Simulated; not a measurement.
# DyAg, a composed functional: a self-consistent calculation at fixed positions

Program: an electronic-structure code (development build), plane waves with its own PAW datasets. The cell is a known structure type with other elements put in, then strained and with its atoms displaced. It was generated, and needn't be a real material.

## Input

Lengths are in Å, energies in eV and positions fractional. Keys for the starting density, mixing and convergence are left out.

```yaml
crystal:
  lattice:
    - [3.598258, -0.018154, -0.002156]
    - [-0.018154, 3.667858, -0.006437]
    - [-0.002156, -0.006437, 3.594452]
  atoms:
    - { symbol: Dy, position: [0.995235, 0.924159, 0.020408] }
    - { symbol: Ag, position: [0.478718, 0.49903, 0.494174] }
kpoints:
  mp_grid: { grid: [5, 5, 5], shift: [0.5, 0.0, 0.0] }
magnetization:
  spin_polarized: false
scf:
  occupations: { method: fermi_dirac }
  lower_state_search: "off"
hamiltonian:
  pseudopotentials: { kind: paw }
  xc: { exchange: b88, correlation: lyp }
basis:
  ecutwfc: 420
```

## Result

- Free energy: -18230.3396 eV per cell, -9115.1698 eV per atom (its zero depends on the PAW datasets)
- Energy extrapolated to zero smearing: -18230.0054 eV per cell
- Valence electrons: 39
- k-points at the start of the run: 63
- Spin: not polarised

Electrons near each atom are the smooth valence density's integral over a sphere (radii in Å: Dy 1.40, Ag 1.40). The spheres may overlap, only waves up to 11 Å⁻¹ are summed, and the values aren't ionic charges.

| Atom | Electrons |
|---|---|
| Dy 1 | 17.93 |
| Ag 2 | 18.18 |

Long-wave Fourier components of the smooth valence density, as its integral over the cell times exp(-iG·r), in electrons:

| h k l | d, Å | Re | Im |
|---|---|---|---|
| 0 1 0 | 3.668 | -1.59 | 6.53 |
| 1 0 0 | 3.598 | 0.11 | -1.48 |
| 0 0 1 | 3.594 | -0.11 | -2.34 |
| 1 -1 0 | 2.581 | 21.2 | -3.46 |
| 0 1 -1 | 2.572 | 20.4 | 6.06 |
| 0 1 1 | 2.563 | 21.6 | 4.31 |
| 1 1 0 | 2.556 | 20.7 | 6.98 |
| 1 0 -1 | 2.545 | 22.0 | 2.82 |
| 1 0 1 | 2.541 | 21.9 | 0.77 |
| 1 -1 1 | 2.098 | -0.89 | -6.50 |
| 1 -1 -1 | 2.095 | 0.05 | -3.70 |
| 1 1 -1 | 2.086 | -1.26 | 4.58 |
| 1 1 1 | 2.080 | -0.03 | 1.87 |
| 0 2 0 | 1.834 | 11.8 | 6.37 |

A later search on this cell and these settings reached a state 5.0 meV per atom lower, so the state above isn't the ground state.
